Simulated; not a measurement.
# Mn4Si4, r2SCAN +U: a self-consistent calculation at fixed positions

Program: an electronic-structure code (development build), plane waves with its own PAW datasets. The cell matches entry 9013970 of the Crystallography Open Database, at 0.997 times its volume per atom.

## Input

Lengths are in Å, energies in eV and positions fractional. Keys for the starting density, mixing and convergence are left out.

```yaml
crystal:
  lattice:
    - [4.55105696, 0.0, 0.0]
    - [0.0, 4.55105696, 0.0]
    - [0.0, 0.0, 4.55105696]
  atoms:
    - { symbol: Mn, position: [0.1395, 0.1395, 0.1395] }
    - { symbol: Mn, position: [0.3605, 0.8605, 0.6395] }
    - { symbol: Mn, position: [0.6395, 0.3605, 0.8605] }
    - { symbol: Mn, position: [0.8605, 0.6395, 0.3605] }
    - { symbol: Si, position: [0.8474, 0.8474, 0.8474] }
    - { symbol: Si, position: [0.6526, 0.1526, 0.3474] }
    - { symbol: Si, position: [0.3474, 0.6526, 0.1526] }
    - { symbol: Si, position: [0.1526, 0.3474, 0.6526] }
kpoints:
  mp_grid: { grid: [4, 4, 4], shift: [0.0, 0.0, 0.0] }
magnetization:
  spin_polarized: true
scf:
  occupations: { method: fermi_dirac }
hamiltonian:
  pseudopotentials: { kind: paw }
  xc: r2scan
  hubbard:
    projectors: all-electron-ortho-atomic
    sites: [{ species: Mn, l: d, u_eff: 4.08 }]
basis:
  ecutwfc: 500
```

## Result

- Free energy: -18162.5083 eV per cell, -2270.3135 eV per atom (its zero depends on the PAW datasets)
- Energy extrapolated to zero smearing: -18162.4636 eV per cell
- Valence electrons: 76
- k-points at the start of the run: 11
- Spin: collinear
- Total spin moment of the cell: about 11.2 μB

Electrons near each atom are the smooth valence density's integral over a sphere (radii in Å: Mn 1.40, Si 1.40). The spheres may overlap, only waves up to 11 Å⁻¹ are summed, and the values aren't ionic charges. The spin moments are the program's own, from other spheres that don't overlap.

| Atom | Electrons | Spin moment, μB |
|---|---|---|
| Mn 1 | 15.08 | 3.17 |
| Mn 2 | 15.08 | 3.17 |
| Mn 3 | 15.08 | 3.17 |
| Mn 4 | 15.08 | 3.17 |
| Si 5 | 3.94 | -0.25 |
| Si 6 | 3.94 | -0.25 |
| Si 7 | 3.94 | -0.25 |
| Si 8 | 3.94 | -0.25 |

Long-wave Fourier components of the smooth valence density, as its integral over the cell times exp(-iG·r), in electrons:

| h k l | d, Å | Re | Im |
|---|---|---|---|
| 0 1 1 | 3.218 | 0.00 | -19.0 |
| 0 1 -1 | 3.218 | 0.00 | -19.0 |
| 1 0 1 | 3.218 | 0.00 | -19.0 |
| 1 0 -1 | 3.218 | 0.00 | 19.0 |
| 1 1 0 | 3.218 | 0.00 | -19.0 |
| 1 -1 0 | 3.218 | 0.00 | -19.0 |
| 1 1 1 | 2.628 | 10.5 | 15.8 |
| 1 1 -1 | 2.628 | 10.5 | -15.8 |
| 1 -1 1 | 2.628 | 10.5 | -15.8 |
| 1 -1 -1 | 2.628 | 10.5 | 15.8 |
| 0 0 2 | 2.276 | -6.49 | 0.00 |
| 0 2 0 | 2.276 | -6.49 | 0.00 |
| 2 0 0 | 2.276 | -6.49 | 0.00 |
| 0 1 2 | 2.035 | 0.00 | -19.0 |

This state isn't known to be the ground state.
